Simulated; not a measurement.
# Ca3Al7Tl2, a composed functional: a self-consistent calculation at fixed positions

Program: an electronic-structure code (development build), plane waves with its own PAW datasets. The cell is a known structure type with other elements put in, at an estimated volume. It was generated, and needn't be a real material.

## Input

Lengths are in Å, energies in eV and positions fractional. Keys for the starting density, mixing and convergence are left out.

```yaml
crystal:
  lattice:
    - [2.856858, 4.948217, 0.0]
    - [-2.856858, 4.948217, 0.0]
    - [0.0, -3.298812, 9.087935]
  atoms:
    - { symbol: Ca, position: [0.1429, 0.1429, 0.4287] }
    - { symbol: Ca, position: [0.8571, 0.8571, 0.5713] }
    - { symbol: Al, position: [0.581, 0.581, 0.254] }
    - { symbol: Al, position: [0.092, 0.581, 0.254] }
    - { symbol: Al, position: [0.581, 0.092, 0.254] }
    - { symbol: Al, position: [0.908, 0.419, 0.746] }
    - { symbol: Al, position: [0.419, 0.419, 0.746] }
    - { symbol: Al, position: [0.419, 0.908, 0.746] }
    - { symbol: Al, position: [0.5, 0.5, 0.5] }
    - { symbol: Ca, position: [0.0, 0.0, 0.0] }
    - { symbol: Tl, position: [0.3356, 0.3356, 0.0068] }
    - { symbol: Tl, position: [0.6644, 0.6644, 0.9932] }
kpoints:
  mp_grid: { grid: [4, 4, 2], shift: [0.5, 0.5, 0.0] }
magnetization:
  spin_polarized: false
scf:
  occupations: { method: fermi_dirac }
  lower_state_search: "off"
hamiltonian:
  pseudopotentials: { kind: paw }
  xc: { exchange: rpbe, correlation: lda }
basis:
  ecutwfc: 420
```

## Result

- Free energy: -32511.3949 eV per cell, -2709.2829 eV per atom (its zero depends on the PAW datasets)
- Energy extrapolated to zero smearing: -32511.2936 eV per cell
- Valence electrons: 77
- k-points at the start of the run: 12
- Spin: not polarised

Electrons near each atom are the smooth valence density's integral over a sphere (radii in Å: Ca 1.40, Al 1.40, Tl 1.40). The spheres may overlap, only waves up to 11 Å⁻¹ are summed, and the values aren't ionic charges.

| Atom | Electrons |
|---|---|
| Ca 1 | 8.50 |
| Ca 2 | 8.50 |
| Al 3 | 2.09 |
| Al 4 | 2.10 |
| Al 5 | 2.10 |
| Al 6 | 2.10 |
| Al 7 | 2.09 |
| Al 8 | 2.10 |
| Al 9 | 2.13 |
| Ca 10 | 8.43 |
| Tl 11 | 11.59 |
| Tl 12 | 11.59 |

Long-wave Fourier components of the smooth valence density, as its integral over the cell times exp(-iG·r), in electrons:

| h k l | d, Å | Re | Im |
|---|---|---|---|
| 0 0 1 | 9.088 | 13.6 | 0.00 |
| 1 0 0 | 4.869 | 2.23 | 0.00 |
| 0 1 0 | 4.869 | 2.23 | 0.00 |
| 1 1 -1 | 4.869 | 2.21 | 0.00 |
| 1 0 -1 | 4.651 | -4.84 | 0.00 |
| 0 1 -1 | 4.651 | -4.84 | 0.00 |
| 1 1 0 | 4.651 | -4.88 | 0.00 |
| 0 0 2 | 4.544 | 28.2 | 0.00 |
| 0 1 1 | 4.004 | -13.0 | 0.00 |
| 1 0 1 | 4.004 | -13.0 | 0.00 |
| 1 1 -2 | 4.004 | -13.0 | 0.00 |
| 1 1 1 | 3.664 | -2.88 | 0.00 |
| 0 1 -2 | 3.664 | -2.92 | 0.00 |
| 1 0 -2 | 3.664 | -2.92 | 0.00 |

This state isn't known to be the ground state.
